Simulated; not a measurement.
# Sc4Pt6Si4, PBE: a self-consistent calculation at fixed positions

Program: an electronic-structure code (development build), plane waves with its own PAW datasets. The cell is strained, with displaced atoms. It was generated, and needn't be a real material.

## Input

Lengths are in Å, energies in eV and positions fractional. Keys for the starting density, mixing and convergence are left out.

```yaml
crystal:
  lattice:
    - [6.211122, -0.097344, -0.227132]
    - [-0.133092, 8.91405, -0.173425]
    - [-0.144262, -0.080564, 3.848195]
  atoms:
    - { symbol: Sc, position: [0.398142, 0.162245, 0.998576] }
    - { symbol: Sc, position: [0.567504, 0.823167, 0.975646] }
    - { symbol: Sc, position: [0.907636, 0.334533, 0.00324] }
    - { symbol: Sc, position: [0.086326, 0.664898, 0.012738] }
    - { symbol: Pt, position: [0.191232, 0.418469, 0.449927] }
    - { symbol: Pt, position: [0.803824, 0.583552, 0.539071] }
    - { symbol: Pt, position: [0.707869, 0.08919, 0.525171] }
    - { symbol: Pt, position: [0.285548, 0.905277, 0.494395] }
    - { symbol: Pt, position: [0.011192, 0.993349, 0.953263] }
    - { symbol: Pt, position: [0.509951, 0.516485, 0.032927] }
    - { symbol: Si, position: [0.081063, 0.171337, 0.490057] }
    - { symbol: Si, position: [0.928053, 0.84399, 0.510479] }
    - { symbol: Si, position: [0.563786, 0.341164, 0.529988] }
    - { symbol: Si, position: [0.423145, 0.632568, 0.516673] }
kpoints:
  mp_grid: { grid: [3, 2, 5], shift: [0.0, 0.5, 0.5] }
magnetization:
  spin_polarized: false
scf:
  occupations: { method: fermi_dirac, width: 0.0828 }
  lower_state_search: "off"
hamiltonian:
  pseudopotentials: { kind: paw }
  xc: pbe
basis:
  ecutwfc: 420
```

## Result

- Free energy: -86236.7070 eV per cell, -6159.7648 eV per atom (its zero depends on the PAW datasets)
- Energy extrapolated to zero smearing: -86236.6777 eV per cell
- Valence electrons: 168
- k-points at the start of the run: 15
- Spin: not polarised

Electrons near each atom are the smooth valence density's integral over a sphere (radii in Å: Sc 1.40, Pt 1.40, Si 1.40). The spheres may overlap, only waves up to 11 Å⁻¹ are summed, and the values aren't ionic charges.

| Atom | Electrons |
|---|---|
| Sc 1 | 9.75 |
| Sc 2 | 9.78 |
| Sc 3 | 9.87 |
| Sc 4 | 9.84 |
| Pt 5 | 17.44 |
| Pt 6 | 17.36 |
| Pt 7 | 17.21 |
| Pt 8 | 17.31 |
| Pt 9 | 17.50 |
| Pt 10 | 17.57 |
| Si 11 | 4.05 |
| Si 12 | 4.42 |
| Si 13 | 3.96 |
| Si 14 | 4.53 |

Long-wave Fourier components of the smooth valence density, as its integral over the cell times exp(-iG·r), in electrons:

| h k l | d, Å | Re | Im |
|---|---|---|---|
| 0 1 0 | 8.905 | -2.07 | 3.06 |
| 1 0 0 | 6.196 | 3.05 | -1.92 |
| 1 -1 0 | 5.166 | 3.06 | -1.24 |
| 1 1 0 | 5.009 | 6.86 | -4.50 |
| 0 2 0 | 4.452 | 33.7 | -2.38 |
| 0 0 1 | 3.838 | -2.76 | 2.88 |
| 1 -2 0 | 3.673 | -25.1 | -3.99 |
| 0 1 -1 | 3.580 | 2.38 | -7.38 |
| 1 2 0 | 3.561 | 29.2 | 4.71 |
| 0 1 1 | 3.472 | -2.88 | 10.2 |
| 1 0 -1 | 3.378 | 6.28 | -4.23 |
| 1 1 -1 | 3.179 | 15.7 | -5.51 |
| 1 0 1 | 3.159 | -10.8 | 2.00 |
| 1 -1 -1 | 3.138 | 16.6 | -1.32 |

This state isn't known to be the ground state.
